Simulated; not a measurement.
# P4Cu4Li2, PBE: a self-consistent calculation at fixed positions

Program: an electronic-structure code (development build), plane waves with its own PAW datasets. The cell is strained, with displaced atoms. It was generated, and needn't be a real material.

## Input

Lengths are in Å, energies in eV and positions fractional. Keys for the starting density, mixing and convergence are left out.

```yaml
crystal:
  lattice:
    - [-2.008103, 1.911969, 4.822124]
    - [3.941593, 0.044938, -0.048659]
    - [0.089876, 7.843292, -0.042957]
  atoms:
    - { symbol: P, position: [0.764545, 0.395805, 0.308242] }
    - { symbol: P, position: [0.771022, 0.388857, 0.808488] }
    - { symbol: P, position: [0.227486, 0.604511, 0.19192] }
    - { symbol: P, position: [0.220004, 0.608231, 0.694634] }
    - { symbol: Cu, position: [0.4999, 0.245729, 0.618245] }
    - { symbol: Cu, position: [0.50035, 0.259312, 0.127549] }
    - { symbol: Cu, position: [0.498558, 0.737059, 0.880599] }
    - { symbol: Cu, position: [0.507749, 0.758966, 0.3718] }
    - { symbol: Li, position: [0.008425, 0.014851, 0.00217] }
    - { symbol: Li, position: [0.00189, 0.000352, 0.5065] }
kpoints:
  mp_grid: { grid: [4, 5, 3], shift: [0.5, 0.5, 0.5] }
magnetization:
  spin_polarized: false
scf:
  occupations: { method: fermi_dirac }
  lower_state_search: "off"
hamiltonian:
  pseudopotentials: { kind: paw }
  xc: pbe
basis:
  ecutwfc: 420
```

## Result

- Free energy: -29936.1190 eV per cell, -2993.6119 eV per atom (its zero depends on the PAW datasets)
- Energy extrapolated to zero smearing: -29936.0892 eV per cell
- Valence electrons: 102
- k-points at the start of the run: 30
- Spin: not polarised

Electrons near each atom are the smooth valence density's integral over a sphere (radii in Å: P 1.39, Cu 1.40, Li 1.40). The spheres may overlap, only waves up to 11 Å⁻¹ are summed, and the values aren't ionic charges.

| Atom | Electrons |
|---|---|
| P 1 | 4.82 |
| P 2 | 4.79 |
| P 3 | 4.76 |
| P 4 | 4.77 |
| Cu 5 | 18.78 |
| Cu 6 | 18.84 |
| Cu 7 | 18.79 |
| Cu 8 | 18.82 |
| Li 9 | 2.50 |
| Li 10 | 2.50 |

Long-wave Fourier components of the smooth valence density, as its integral over the cell times exp(-iG·r), in electrons:

| h k l | d, Å | Re | Im |
|---|---|---|---|
| 0 0 1 | 7.288 | 0.04 | -1.37 |
| 1 0 1 | 4.937 | 0.77 | 0.90 |
| 1 0 0 | 4.807 | -61.3 | 0.59 |
| 1 -1 0 | 3.678 | -1.80 | -0.11 |
| 0 0 2 | 3.644 | -2.17 | -0.14 |
| 1 0 2 | 3.617 | -5.40 | -0.52 |
| 0 1 0 | 3.615 | -4.62 | -0.27 |
| 0 1 1 | 3.477 | -2.47 | 0.60 |
| 1 0 -1 | 3.467 | -0.66 | -2.22 |
| 1 -1 1 | 3.443 | 1.74 | 1.19 |
| 1 -1 -1 | 3.144 | 1.72 | 1.58 |
| 0 1 -1 | 3.043 | -2.37 | 1.40 |
| 0 1 2 | 2.811 | -46.9 | -0.63 |
| 1 -1 2 | 2.748 | -46.6 | 0.09 |

This state isn't known to be the ground state.
